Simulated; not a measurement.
# Cr2B5Ce, PBE: a self-consistent calculation at fixed positions

Program: an electronic-structure code (development build), plane waves with its own PAW datasets. The cell is a crystal's, with a point defect. It was generated, and needn't be a real material.

## Input

Lengths are in Å, energies in eV and positions fractional. Keys for the starting density, mixing and convergence are left out.

```yaml
crystal:
  lattice:
    - [0.032231, 0.011218, 3.154602]
    - [3.286063, -4.371159, 1.596341]
    - [3.058211, 4.216882, -1.52818]
  atoms:
    - { symbol: Cr, position: [0.152282, 0.867468, 0.162539] }
    - { symbol: Cr, position: [0.814934, 0.167862, 0.848109] }
    - { symbol: B, position: [0.325016, 0.866112, 0.533315] }
    - { symbol: B, position: [0.637299, 0.51288, 0.855855] }
    - { symbol: B, position: [0.295696, 0.460883, 0.114675] }
    - { symbol: B, position: [0.508612, 0.836161, 0.867689] }
    - { symbol: B, position: [0.471728, 0.12465, 0.126575] }
    - { symbol: Ce, position: [0.026517, 0.516286, 0.530023] }
kpoints:
  mp_grid: { grid: [6, 4, 4], shift: [0.5, 0.5, 0.5] }
magnetization:
  spin_polarized: false
scf:
  occupations: { method: fermi_dirac }
  lower_state_search: "off"
hamiltonian:
  pseudopotentials: { kind: paw }
  xc: pbe
basis:
  ecutwfc: 420
```

## Result

- Free energy: -14109.5370 eV per cell, -1763.6921 eV per atom (its zero depends on the PAW datasets)
- Energy extrapolated to zero smearing: -14109.4247 eV per cell
- Valence electrons: 55
- k-points at the start of the run: 48
- Spin: not polarised

Electrons near each atom are the smooth valence density's integral over a sphere (radii in Å: Cr 1.40, B 1.15, Ce 1.40). The spheres may overlap, only waves up to 11 Å⁻¹ are summed, and the values aren't ionic charges.

| Atom | Electrons |
|---|---|
| Cr 1 | 14.06 |
| Cr 2 | 13.89 |
| B 3 | 2.99 |
| B 4 | 3.34 |
| B 5 | 2.87 |
| B 6 | 3.42 |
| B 7 | 3.17 |
| Ce 8 | 9.80 |

Long-wave Fourier components of the smooth valence density, as its integral over the cell times exp(-iG·r), in electrons:

| h k l | d, Å | Re | Im |
|---|---|---|---|
| 0 1 0 | 5.219 | 5.42 | 1.08 |
| 0 0 1 | 4.989 | 8.97 | 1.94 |
| 0 1 -1 | 4.296 | 0.10 | -0.04 |
| 0 1 1 | 3.169 | 20.0 | -5.86 |
| 1 0 0 | 2.968 | 8.83 | -1.50 |
| 1 1 -1 | 2.953 | 11.7 | 0.31 |
| 1 1 0 | 2.848 | 13.6 | -0.36 |
| 1 0 -1 | 2.800 | 13.4 | 3.66 |
| 0 2 -1 | 2.657 | -17.3 | 2.50 |
| 0 2 0 | 2.610 | -0.43 | 1.79 |
| 0 1 -2 | 2.565 | -16.9 | 0.83 |
| 0 0 2 | 2.495 | -2.91 | -0.95 |
| 1 2 -1 | 2.389 | -7.42 | 0.93 |
| 1 -1 0 | 2.376 | -9.83 | -1.29 |

This state isn't known to be the ground state.
